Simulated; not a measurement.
# Co2Pr2Al, PBE: a self-consistent calculation at fixed positions

Program: an electronic-structure code (development build), plane waves with its own PAW datasets. The cell is strained, with displaced atoms. It was generated, and needn't be a real material.

## Input

Lengths are in Å, energies in eV and positions fractional. Keys for the starting density, mixing and convergence are left out.

```yaml
crystal:
  lattice:
    - [-0.062072, 5.651791, -0.062569]
    - [4.063234, -0.046325, -0.08846]
    - [2.093525, 2.851795, -4.446662]
  atoms:
    - { symbol: Co, position: [0.703526, 0.466052, 0.980132] }
    - { symbol: Co, position: [0.302454, 0.467649, 0.985078] }
    - { symbol: Pr, position: [0.309782, 0.841068, 0.342936] }
    - { symbol: Pr, position: [0.706073, 0.155807, 0.60957] }
    - { symbol: Al, position: [0.936932, 0.982477, 0.032972] }
kpoints:
  mp_grid: { grid: [4, 5, 4], shift: [0.0, 0.0, 0.5] }
magnetization:
  spin_polarized: false
scf:
  occupations: { method: fermi_dirac }
  lower_state_search: "off"
hamiltonian:
  pseudopotentials: { kind: paw }
  xc: pbe
basis:
  ecutwfc: 420
```

## Result

- Free energy: -24659.0116 eV per cell, -4931.8023 eV per atom (its zero depends on the PAW datasets)
- Energy extrapolated to zero smearing: -24658.6454 eV per cell
- Valence electrons: 63
- k-points at the start of the run: 40
- Spin: not polarised

Electrons near each atom are the smooth valence density's integral over a sphere (radii in Å: Co 1.39, Pr 1.40, Al 1.40). The spheres may overlap, only waves up to 11 Å⁻¹ are summed, and the values aren't ionic charges.

| Atom | Electrons |
|---|---|
| Co 1 | 16.91 |
| Co 2 | 16.76 |
| Pr 3 | 10.63 |
| Pr 4 | 10.53 |
| Al 5 | 2.18 |

Long-wave Fourier components of the smooth valence density, as the integral over the cell of the density times exp(-iG·r), in electrons:

| h k l | d, Å | Re | Im |
|---|---|---|---|
| 1 0 1 | 4.794 | -16.8 | -1.44 |
| 1 0 0 | 4.695 | -13.4 | 1.12 |
| 0 0 1 | 4.367 | 19.5 | 1.18 |
| 0 1 1 | 3.744 | -21.7 | -8.28 |
| 0 1 0 | 3.622 | -18.1 | -5.54 |
| 1 -1 0 | 3.333 | -3.85 | -0.82 |
| 1 1 1 | 3.261 | -3.50 | 1.40 |
| 2 0 1 | 2.825 | -9.22 | -0.67 |
| 1 -1 -1 | 2.678 | 14.2 | -3.72 |
| 1 1 2 | 2.676 | 14.1 | 4.94 |
| 1 -1 1 | 2.622 | 11.6 | -0.49 |
| 1 0 2 | 2.613 | 0.91 | 0.60 |
| 1 0 -1 | 2.564 | 1.22 | -0.62 |
| 1 1 0 | 2.555 | 12.4 | 1.24 |

This state isn't known to be the ground state. Spin polarisation was switched off, and a magnetic state may lie much lower.
